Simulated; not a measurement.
# FeCo, PBE: a self-consistent calculation at fixed positions

Program: an electronic-structure code (development build), plane waves with its own PAW datasets. The cell is a known structure type with other elements put in, at an estimated volume. It was generated, and needn't be a real material.

## Input

Lengths are in Å, energies in eV and positions fractional. Keys for the starting density, mixing and convergence are left out.

```yaml
crystal:
  lattice:
    - [2.59339669, 0.0, 0.0]
    - [-1.29669834, 2.24594741, 0.0]
    - [0.0, 0.0, 4.20130263]
  atoms:
    - { symbol: Fe, position: [0.333333333, 0.666666667, 0.25], spin: 2.57, spin_axis: [-0.70263, 0.71108, -0.02598] }
    - { symbol: Co, position: [0.666666667, 0.333333333, 0.75], spin: 1.93, spin_axis: [0.24417, 0.27525, 0.92985] }
kpoints:
  mp_grid: { grid: [8, 8, 4], shift: [0.0, 0.0, 0.5] }
magnetization:
  noncollinear: true
  spin_orbit: false
scf:
  occupations: { method: fermi_dirac, width: 0.0694 }
hamiltonian:
  pseudopotentials: { kind: paw }
  xc: pbe
basis:
  ecutwfc: 420
```

## Result

The moments were held by a constraint that the input above leaves out: spin_locking {"lock_directions": true}.

- Free energy: -9606.2217 eV per cell, -4803.1108 eV per atom (its zero depends on the PAW datasets)
- Energy extrapolated to zero smearing: -9606.1962 eV per cell
- Valence electrons: 33
- k-points at the start of the run: 20
- Spin: spinor wavefunctions
- Total spin moment of the cell: about (-1.4, 2.2, 1.3) μB

Electrons near each atom are the smooth valence density's integral over a sphere (radii in Å: Fe 1.40, Co 1.39). The spheres may overlap, only waves up to 11 Å⁻¹ are summed, and the values aren't ionic charges. The spin moments are the program's own, under a smooth weight round each atom that overlaps its neighbours', so an atom can show some of a neighbour's spin and they needn't add up to the total.

| Atom | Electrons | Spin moment (x, y, z), μB |
|---|---|---|
| Fe 1 | 15.77 | -1.68, 1.70, -0.06 |
| Co 2 | 16.73 | 0.35, 0.43, 1.41 |

Long-wave Fourier components of the smooth valence density, as its integral over the cell times exp(-iG·r), in electrons:

| h k l | d, Å | Re | Im |
|---|---|---|---|
| 0 0 1 | 4.201 | 0.00 | 1.11 |
| 0 1 0 | 2.246 | -9.86 | -1.02 |
| 1 0 0 | 2.246 | -9.86 | 1.02 |
| 1 -1 0 | 2.246 | -9.86 | -1.02 |
| 0 0 2 | 2.101 | -18.7 | 0.00 |
| 0 1 1 | 1.981 | 15.3 | -0.58 |
| 0 1 -1 | 1.981 | -15.3 | 0.58 |
| 1 0 1 | 1.981 | -15.3 | -0.58 |
| 1 0 -1 | 1.981 | 15.3 | 0.58 |
| 1 -1 1 | 1.981 | 15.3 | -0.58 |
| 1 -1 -1 | 1.981 | -15.3 | 0.58 |
| 0 1 2 | 1.534 | 6.72 | 0.97 |
| 0 1 -2 | 1.534 | 6.72 | 0.97 |
| 1 0 2 | 1.534 | 6.72 | -0.97 |
